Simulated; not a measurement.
# Cr6Ir2, a composed functional +U: a self-consistent calculation at fixed positions

Program: an electronic-structure code (development build), plane waves with its own PAW datasets. The cell is a slab in vacuum. It was generated, and needn't be a real material.

## Input

Lengths are in Å, energies in eV and positions fractional. Keys for the starting density, mixing and convergence are left out.

```yaml
crystal:
  lattice:
    - [4.700768, 0.0, 0.0]
    - [-0.047533, -4.743957, 0.0]
    - [0.0, 0.0, 20.48276169]
  atoms:
    - { symbol: Cr, position: [0.941778, 0.262395, 0.4149831] }
    - { symbol: Cr, position: [0.733083, 0.485963, 0.5369692] }
    - { symbol: Cr, position: [0.979717, 0.73792, 0.43065166] }
    - { symbol: Cr, position: [0.214186, 0.475197, 0.54345562] }
    - { symbol: Cr, position: [0.489555, 0.999703, 0.47980249] }
    - { symbol: Cr, position: [0.470008, 0.981778, 0.5850169] }
    - { symbol: Ir, position: [0.962463, 0.984113, 0.5380282] }
    - { symbol: Ir, position: [0.502745, 0.465548, 0.41991292] }
kpoints:
  mp_grid: { grid: [4, 4, 1], shift: [0.5, 0.5, 0.0] }
magnetization:
  spin_polarized: false
scf:
  occupations: { method: gaussian, width: 0.0646 }
  lower_state_search: "off"
hamiltonian:
  pseudopotentials: { kind: paw }
  xc: { exchange: { rpbe: 0.34, slater: 0.66 }, correlation: lyp }
  hubbard:
    projectors: all-electron-ortho-atomic
    sites:
      - { species: Cr, l: d, u_eff: 3.54 }
      - { species: Ir, l: d, u_eff: 1.24 }
efield:
  axis: 3
  dipole_correction: true
basis:
  ecutwfc: 420
```

## Result

- Free energy: -43299.7387 eV per cell, -5412.4673 eV per atom (its zero depends on the PAW datasets)
- Energy extrapolated to zero smearing: -43299.7278 eV per cell
- Valence electrons: 118
- k-points at the start of the run: 8
- Spin: not polarised

Electrons near each atom are the smooth valence density's integral over a sphere (radii in Å: Cr 1.40, Ir 1.40). The spheres may overlap, only waves up to 11 Å⁻¹ are summed, and the values aren't ionic charges.

| Atom | Electrons |
|---|---|
| Cr 1 | 13.57 |
| Cr 2 | 13.64 |
| Cr 3 | 13.54 |
| Cr 4 | 13.50 |
| Cr 5 | 13.70 |
| Cr 6 | 13.46 |
| Ir 7 | 16.20 |
| Ir 8 | 16.03 |

Eigenvalues of the Hubbard occupation matrices (for one spin):

- Cr 1 3d: 0.21 0.31 0.53 0.69 0.79
- Cr 2 3d: 0.27 0.40 0.45 0.69 0.77
- Cr 3 3d: 0.15 0.47 0.50 0.64 0.79
- Cr 4 3d: 0.15 0.38 0.55 0.69 0.78
- Cr 5 3d: 0.25 0.41 0.60 0.64 0.66
- Cr 6 3d: 0.26 0.29 0.35 0.78 0.81
- Ir 7 5d: 0.76 0.77 0.79 0.81 0.83
- Ir 8 5d: 0.77 0.77 0.79 0.82 0.83

Long-wave Fourier components of the smooth valence density, as its integral over the cell times exp(-iG·r), in electrons:

| h k l | d, Å | Re | Im |
|---|---|---|---|
| 0 0 1 | 20.483 | -108 | -4.82 |
| 0 0 2 | 10.241 | 81.1 | 6.87 |
| 0 0 3 | 6.828 | -45.5 | -4.67 |
| 0 0 4 | 5.121 | 10.6 | -1.46 |
| 0 1 0 | 4.744 | -1.50 | -3.05 |
| 1 0 0 | 4.700 | 0.40 | 6.38 |
| 0 1 1 | 4.622 | -1.62 | 11.1 |
| 0 1 -1 | 4.622 | 3.56 | -6.59 |
| 1 0 1 | 4.581 | 2.75 | -10.4 |
| 1 0 -1 | 4.581 | -4.17 | -1.40 |
| 0 1 2 | 4.305 | 4.36 | -14.4 |
| 0 1 -2 | 4.305 | -3.42 | 13.8 |
| 1 0 2 | 4.272 | -4.37 | 11.5 |
| 1 0 -2 | 4.272 | 7.11 | -2.35 |

This state isn't known to be the ground state.
